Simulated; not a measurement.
# Si2Cu4Ho2Se8, r2SCAN +U: a self-consistent calculation at fixed positions

Program: an electronic-structure code (development build), plane waves with its own PAW datasets. The cell is a known structure type with other elements put in, at an estimated volume. It was generated, and needn't be a real material.

## Input

Lengths are in Å, energies in eV and positions fractional. Keys for the starting density, mixing and convergence are left out.

```yaml
crystal:
  lattice:
    - [8.024816, 0.0, 0.0]
    - [0.0, 6.858377, 0.0]
    - [0.0, 0.0, 6.565758]
  atoms:
    - { symbol: Si, position: [0.0, 0.3233, 0.0018] }
    - { symbol: Si, position: [0.5, 0.6767, 0.5018] }
    - { symbol: Cu, position: [0.25326, 0.17867, 0.4933] }
    - { symbol: Cu, position: [0.24674, 0.82133, 0.9933] }
    - { symbol: Cu, position: [0.74674, 0.17867, 0.4933] }
    - { symbol: Cu, position: [0.75326, 0.82133, 0.9933] }
    - { symbol: Ho, position: [0.0, 0.6538, 0.505] }
    - { symbol: Ho, position: [0.5, 0.3462, 0.005] }
    - { symbol: Se, position: [0.23096, 0.16073, 0.12308] }
    - { symbol: Se, position: [0.26904, 0.83927, 0.62308] }
    - { symbol: Se, position: [0.76904, 0.16073, 0.12308] }
    - { symbol: Se, position: [0.73096, 0.83927, 0.62308] }
    - { symbol: Se, position: [0.0, 0.30609, 0.65144] }
    - { symbol: Se, position: [0.5, 0.69391, 0.15144] }
    - { symbol: Se, position: [0.0, 0.64227, 0.1092] }
    - { symbol: Se, position: [0.5, 0.35773, 0.6092] }
kpoints:
  mp_grid: { grid: [3, 3, 3], shift: [0.0, 0.0, 0.0] }
magnetization:
  spin_polarized: false
scf:
  occupations: { method: gaussian, width: 0.0888 }
hamiltonian:
  pseudopotentials: { kind: paw }
  xc: r2scan
  hubbard:
    projectors: all-electron-ortho-atomic
    sites:
      - { species: Cu, l: d, u_eff: 2.91 }
      - { species: Ho, l: f, u_eff: 4.36 }
basis:
  ecutwfc: 500
```

## Result

- Free energy: -94290.3841 eV per cell, -5893.1490 eV per atom (its zero depends on the PAW datasets)
- Energy extrapolated to zero smearing: -94290.3398 eV per cell
- Valence electrons: 254
- k-points at the start of the run: 14 (the crystal's symmetry wasn't imposed)
- Spin: not polarised

Electrons near each atom are the smooth valence density's integral over a sphere (radii in Å: Si 1.40, Cu 1.40, Ho 1.40, Se 1.40). The spheres may overlap, only waves up to 11 Å⁻¹ are summed, and the values aren't ionic charges.

| Atom | Electrons |
|---|---|
| Si 1 | 3.56 |
| Si 2 | 3.56 |
| Cu 3 | 18.51 |
| Cu 4 | 18.51 |
| Cu 5 | 18.51 |
| Cu 6 | 18.51 |
| Ho 7 | 19.14 |
| Ho 8 | 19.14 |
| Se 9 | 15.29 |
| Se 10 | 15.29 |
| Se 11 | 15.30 |
| Se 12 | 15.30 |
| Se 13 | 15.33 |
| Se 14 | 15.33 |
| Se 15 | 15.31 |
| Se 16 | 15.31 |

Eigenvalues of the Hubbard occupation matrices (for one spin):

- Cu 3 3d: 0.98 0.99 0.99 0.99 0.99
- Cu 4 3d: 0.98 0.99 0.99 0.99 0.99
- Cu 5 3d: 0.98 0.99 0.99 0.99 0.99
- Cu 6 3d: 0.98 0.99 0.99 0.99 0.99
- Ho 7 4f: 0.01 0.29 1.00 1.00 1.00 1.00 1.00
- Ho 8 4f: 0.01 0.29 1.00 1.00 1.00 1.00 1.00

Long-wave Fourier components of the smooth valence density, as its integral over the cell times exp(-iG·r), in electrons:

| h k l | d, Å | Re | Im |
|---|---|---|---|
| 0 1 0 | 6.858 | 9.70 | 0.00 |
| 1 1 0 | 5.214 | 0.00 | 15.7 |
| 1 -1 0 | 5.214 | 0.00 | -15.7 |
| 1 0 1 | 5.082 | -18.6 | 1.49 |
| 1 0 -1 | 5.082 | -18.6 | -1.49 |
| 0 1 1 | 4.743 | -1.44 | 27.0 |
| 0 1 -1 | 4.743 | 1.44 | 27.0 |
| 1 1 1 | 4.083 | 12.3 | 0.12 |
| 1 1 -1 | 4.083 | 12.3 | -0.12 |
| 1 -1 1 | 4.083 | 12.3 | 0.12 |
| 1 -1 -1 | 4.083 | 12.3 | -0.12 |
| 2 0 0 | 4.012 | -28.0 | 0.00 |
| 2 1 0 | 3.463 | -92.6 | 0.00 |
| 2 -1 0 | 3.463 | -92.6 | 0.00 |

This state isn't known to be the ground state.
